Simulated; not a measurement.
# Ce3Pd3Pb3, revPBE: a self-consistent calculation at fixed positions

Program: an electronic-structure code (development build), plane waves with its own PAW datasets. The cell is a known structure type with other elements put in, at an estimated volume. It was generated, and needn't be a real material.

## Input

Lengths are in Å, energies in eV and positions fractional. Keys for the starting density, mixing and convergence are left out.

```yaml
crystal:
  lattice:
    - [4.1508403, 7.18946355, 0.0]
    - [-4.1508403, 7.18946355, 0.0]
    - [0.0, 0.0, 4.43993292]
  atoms:
    - { symbol: Ce, position: [0.58362, 0.41638, 0.5] }
    - { symbol: Ce, position: [0.41638, 0.0, 0.5] }
    - { symbol: Ce, position: [0.0, 0.58362, 0.5] }
    - { symbol: Pd, position: [0.0, 0.0, 0.5] }
    - { symbol: Pb, position: [0.2375, 0.7625, 0.0] }
    - { symbol: Pb, position: [0.7625, 0.0, 0.0] }
    - { symbol: Pb, position: [0.0, 0.2375, 0.0] }
    - { symbol: Pd, position: [0.3333, 0.3334, 0.0] }
    - { symbol: Pd, position: [0.6667, 0.6666, 0.0] }
kpoints:
  mp_grid: { grid: [3, 3, 4], shift: [0.0, 0.0, 0.0] }
magnetization:
  spin_polarized: false
scf:
  occupations: { method: cold, width: 0.0171 }
  lower_state_search: "off"
hamiltonian:
  pseudopotentials: { kind: paw }
  xc: revpbe
basis:
  ecutwfc: 420
```

## Result

- Free energy: -76438.4778 eV per cell, -8493.1642 eV per atom (its zero depends on the PAW datasets)
- Energy extrapolated to zero smearing: -76438.4773 eV per cell
- Valence electrons: 132
- k-points at the start of the run: 12
- Spin: not polarised

Electrons near each atom are the smooth valence density's integral over a sphere (radii in Å: Ce 1.40, Pd 1.40, Pb 1.40). The spheres may overlap, only waves up to 11 Å⁻¹ are summed, and the values aren't ionic charges.

| Atom | Electrons |
|---|---|
| Ce 1 | 9.18 |
| Ce 2 | 9.18 |
| Ce 3 | 9.18 |
| Pd 4 | 17.18 |
| Pb 5 | 12.01 |
| Pb 6 | 12.01 |
| Pb 7 | 12.01 |
| Pd 8 | 17.10 |
| Pd 9 | 17.10 |

Long-wave Fourier components of the smooth valence density, as its integral over the cell times exp(-iG·r), in electrons:

| h k l | d, Å | Re | Im |
|---|---|---|---|
| 0 1 0 | 7.189 | 7.07 | 0.00 |
| 1 0 0 | 7.189 | 7.09 | 0.00 |
| 1 1 0 | 7.189 | 7.09 | 0.00 |
| 0 0 1 | 4.440 | 23.3 | 0.00 |
| 1 -1 0 | 4.151 | 26.1 | 5.12 |
| 1 2 0 | 4.151 | 26.1 | 5.12 |
| 2 1 0 | 4.151 | 26.1 | -5.12 |
| 0 1 1 | 3.778 | -12.1 | 0.00 |
| 0 1 -1 | 3.778 | -12.1 | 0.00 |
| 1 0 1 | 3.778 | -12.0 | 0.00 |
| 1 0 -1 | 3.778 | -12.0 | 0.00 |
| 1 1 1 | 3.778 | -12.0 | 0.00 |
| 1 1 -1 | 3.778 | -12.0 | 0.00 |
| 0 2 0 | 3.595 | 3.02 | 0.00 |

This state isn't known to be the ground state.
